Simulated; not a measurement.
# Pt2Nb6, PBE: a self-consistent calculation at fixed positions

Program: an electronic-structure code (development build), plane waves with its own PAW datasets. The cell matches entry 1538194 of the Crystallography Open Database, at 1.037 times its volume per atom.

## Input

Lengths are in Å, energies in eV and positions fractional. Keys for the starting density, mixing and convergence are left out.

```yaml
crystal:
  lattice:
    - [5.17223528, 0.0, 0.0]
    - [0.0, 5.17223528, 0.0]
    - [0.0, 0.0, 5.17223528]
  atoms:
    - { symbol: Pt, position: [0.0, 0.0, 0.0] }
    - { symbol: Pt, position: [0.5, 0.5, 0.5] }
    - { symbol: Nb, position: [0.25, 0.0, 0.5] }
    - { symbol: Nb, position: [0.5, 0.75, 0.0] }
    - { symbol: Nb, position: [0.75, 0.0, 0.5] }
    - { symbol: Nb, position: [0.5, 0.25, 0.0] }
    - { symbol: Nb, position: [0.0, 0.5, 0.75] }
    - { symbol: Nb, position: [0.0, 0.5, 0.25] }
kpoints:
  mp_grid: { grid: [4, 4, 4], shift: [0.5, 0.5, 0.5] }
magnetization:
  spin_polarized: false
scf:
  occupations: { method: fermi_dirac }
  lower_state_search: "off"
hamiltonian:
  pseudopotentials: { kind: paw }
  xc: pbe
basis:
  ecutwfc: 420
```

## Result

- Free energy: -52363.1085 eV per cell, -6545.3886 eV per atom (its zero depends on the PAW datasets)
- Energy extrapolated to zero smearing: -52362.9489 eV per cell
- Valence electrons: 114
- k-points at the start of the run: 4
- Spin: not polarised

Electrons near each atom are the smooth valence density's integral over a sphere (radii in Å: Pt 1.40, Nb 1.40). The spheres may overlap, only waves up to 11 Å⁻¹ are summed, and the values aren't ionic charges.

| Atom | Electrons |
|---|---|
| Pt 1 | 17.14 |
| Pt 2 | 17.14 |
| Nb 3 | 11.49 |
| Nb 4 | 11.49 |
| Nb 5 | 11.49 |
| Nb 6 | 11.49 |
| Nb 7 | 11.49 |
| Nb 8 | 11.49 |

Long-wave Fourier components of the smooth valence density, as its integral over the cell times exp(-iG·r), in electrons:

| h k l | d, Å | Re | Im |
|---|---|---|---|
| 0 1 1 | 3.657 | 8.85 | 0.00 |
| 0 1 -1 | 3.657 | 8.85 | 0.00 |
| 1 0 1 | 3.657 | 8.85 | 0.00 |
| 1 0 -1 | 3.657 | 8.85 | 0.00 |
| 1 1 0 | 3.657 | 8.85 | 0.00 |
| 1 -1 0 | 3.657 | 8.85 | 0.00 |
| 0 0 2 | 2.586 | 30.1 | 0.00 |
| 0 2 0 | 2.586 | 30.1 | 0.00 |
| 2 0 0 | 2.586 | 30.1 | 0.00 |
| 0 1 2 | 2.313 | 19.0 | 0.00 |
| 0 1 -2 | 2.313 | 19.0 | 0.00 |
| 0 2 1 | 2.313 | -19.0 | 0.00 |
| 0 2 -1 | 2.313 | -19.0 | 0.00 |
| 1 0 2 | 2.313 | -19.0 | 0.00 |

This state isn't known to be the ground state.
